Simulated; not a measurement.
# C4F2H8, a composed functional: a self-consistent calculation at fixed positions

Program: an electronic-structure code (development build), plane waves with its own PAW datasets. The system is an isolated atom, molecule or cluster in a periodic box.

## Input

Lengths are in Å, energies in eV and positions fractional. Keys for the starting density, mixing and convergence are left out.

```yaml
crystal:
  lattice:
    - [15.614962, 0.0, 0.0]
    - [0.0, 14.562169, 0.0]
    - [0.0, 0.0, 13.795826]
  atoms:
    - { symbol: C, position: [0.406457189, 0.50803933, 0.498207684] }
    - { symbol: C, position: [0.482008765, 0.446486298, 0.491800115] }
    - { symbol: C, position: [0.556514301, 0.490015053, 0.452154219] }
    - { symbol: C, position: [0.588182088, 0.558128633, 0.536129785] }
    - { symbol: F, position: [0.347489106, 0.469334851, 0.558027937] }
    - { symbol: H, position: [0.382081021, 0.518647602, 0.423486014] }
    - { symbol: H, position: [0.423132596, 0.580786428, 0.527301298] }
    - { symbol: F, position: [0.471232679, 0.372611335, 0.450469957] }
    - { symbol: H, position: [0.504264565, 0.416995319, 0.575491977] }
    - { symbol: H, position: [0.54068783, 0.526996283, 0.393309504] }
    - { symbol: H, position: [0.61294523, 0.443869709, 0.427993231] }
    - { symbol: H, position: [0.591626981, 0.54089877, 0.606690496] }
    - { symbol: H, position: [0.548717426, 0.627388665, 0.532289946] }
    - { symbol: H, position: [0.652510894, 0.582954024, 0.515667209] }
kpoints:
  mp_grid: { grid: [1, 1, 1], shift: [0.0, 0.0, 0.0] }
magnetization:
  spin_polarized: false
scf:
  occupations: { method: gaussian, width: 0.1489 }
  lower_state_search: "off"
hamiltonian:
  pseudopotentials: { kind: paw }
  xc: { exchange: r2scan, correlation: pbesol }
basis:
  ecutwfc: 500
```

## Result

- Free energy: -2760.6024 eV per cell, -197.1859 eV per atom (its zero depends on the PAW datasets)
- Energy extrapolated to zero smearing: -2760.6024 eV per cell
- Valence electrons: 38
- k-points at the start of the run: 1
- Spin: not polarised

Electrons near each atom are the smooth valence density's integral over a sphere (radii in Å: C 1.06, F 0.96, H 0.66). The spheres may overlap, only waves up to 11 Å⁻¹ are summed, and the values aren't ionic charges.

| Atom | Electrons |
|---|---|
| C 1 | 4.93 |
| C 2 | 5.64 |
| C 3 | 4.78 |
| C 4 | 4.55 |
| F 5 | 6.89 |
| H 6 | 0.87 |
| H 7 | 0.82 |
| F 8 | 7.07 |
| H 9 | 0.74 |
| H 10 | 1.01 |
| H 11 | 0.81 |
| H 12 | 0.99 |
| H 13 | 0.79 |
| H 14 | 0.88 |

Long-wave Fourier components of the smooth valence density, as its integral over the cell times exp(-iG·r), in electrons:

| h k l | d, Å | Re | Im |
|---|---|---|---|
| 1 0 0 | 15.615 | -31.5 | -4.76 |
| 0 1 0 | 14.562 | -33.8 | -4.99 |
| 0 0 1 | 13.796 | -35.4 | -0.07 |
| 1 1 0 | 10.650 | 24.7 | 9.31 |
| 1 -1 0 | 10.650 | 30.6 | -0.25 |
| 1 0 1 | 10.339 | 30.7 | 5.62 |
| 1 0 -1 | 10.339 | 28.1 | 3.44 |
| 0 1 1 | 10.015 | 29.7 | 4.28 |
| 0 1 -1 | 10.015 | 33.1 | 5.01 |
| 1 1 1 | 8.430 | -22.7 | -9.91 |
| 1 1 -1 | 8.430 | -23.3 | -7.65 |
| 1 -1 1 | 8.430 | -31.7 | 0.05 |
| 1 -1 -1 | 8.430 | -25.4 | 0.26 |
| 2 0 0 | 7.808 | 16.7 | 5.21 |

This state isn't known to be the ground state.
